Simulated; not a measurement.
# CoZrI6, r2SCAN with spin-orbit coupling: a self-consistent calculation at fixed positions

Program: an electronic-structure code (development build), plane waves with its own PAW datasets. The cell is a known structure type with other elements put in, then strained and with its atoms displaced. It was generated, and needn't be a real material.

## Input

Lengths are in Å, energies in eV and positions fractional. Keys for the starting density, mixing and convergence are left out.

```yaml
crystal:
  lattice:
    - [-0.100846, 5.819422, 5.898382]
    - [5.550217, -0.0289, 5.826436]
    - [5.830427, 6.027687, -0.30911]
  atoms:
    - { symbol: Co, position: [0.969652, 0.978839, 0.069883] }
    - { symbol: Zr, position: [0.477468, 0.463709, 0.52237] }
    - { symbol: I, position: [0.749353, 0.242736, 0.204063] }
    - { symbol: I, position: [0.27623, 0.793302, 0.203821] }
    - { symbol: I, position: [0.190134, 0.737286, 0.785084] }
    - { symbol: I, position: [0.758833, 0.249173, 0.718368] }
    - { symbol: I, position: [0.295283, 0.192879, 0.776811] }
    - { symbol: I, position: [0.716545, 0.759094, 0.311674] }
kpoints:
  mp_grid: { grid: [3, 3, 3], shift: [0.5, 0.5, 0.0] }
magnetization:
  noncollinear: true
  spin_orbit: true
scf:
  occupations: { method: cold, width: 0.0234 }
hamiltonian:
  pseudopotentials: { kind: paw_fr }
  xc: r2scan
basis:
  ecutwfc: 500
```

## Result

- Free energy: -54417.9070 eV per cell, -6802.2384 eV per atom (its zero depends on the PAW datasets)
- Energy extrapolated to zero smearing: -54417.9069 eV per cell
- Valence electrons: 131
- k-points at the start of the run: 14
- Spin: spinor wavefunctions, with every site's spin moment under 0.01 μB

Electrons near each atom are the smooth valence density's integral over a sphere (radii in Å: Co 1.39, Zr 1.40, I 1.40). The spheres may overlap, only waves up to 11 Å⁻¹ are summed, and the values aren't ionic charges.

| Atom | Electrons |
|---|---|
| Co 1 | 16.22 |
| Zr 2 | 9.62 |
| I 3 | 15.16 |
| I 4 | 15.06 |
| I 5 | 15.06 |
| I 6 | 15.07 |
| I 7 | 15.09 |
| I 8 | 15.04 |

Long-wave Fourier components of the smooth valence density, as its integral over the cell times exp(-iG·r), in electrons:

| h k l | d, Å | Re | Im |
|---|---|---|---|
| 0 0 1 | 7.113 | 10.2 | -3.76 |
| 1 0 0 | 6.791 | 2.13 | 3.11 |
| 0 1 0 | 6.671 | 15.7 | 0.29 |
| 1 1 1 | 6.638 | 5.14 | -3.78 |
| 1 1 0 | 6.004 | 49.9 | 5.29 |
| 1 0 1 | 5.933 | 51.2 | -10.3 |
| 0 1 1 | 5.730 | 51.5 | -6.89 |
| 0 1 -1 | 4.303 | -2.85 | 10.2 |
| 1 0 -1 | 4.284 | -3.37 | -7.44 |
| 1 1 2 | 4.182 | -5.18 | -31.5 |
| 2 1 1 | 4.142 | -5.49 | 22.9 |
| 1 -1 0 | 4.063 | -5.78 | -7.79 |
| 1 2 1 | 4.019 | -2.88 | -7.77 |
| 1 1 -1 | 3.719 | 22.2 | 7.00 |

A later search on this cell and these settings reached a state 195 meV per atom lower, so the state above isn't the ground state.
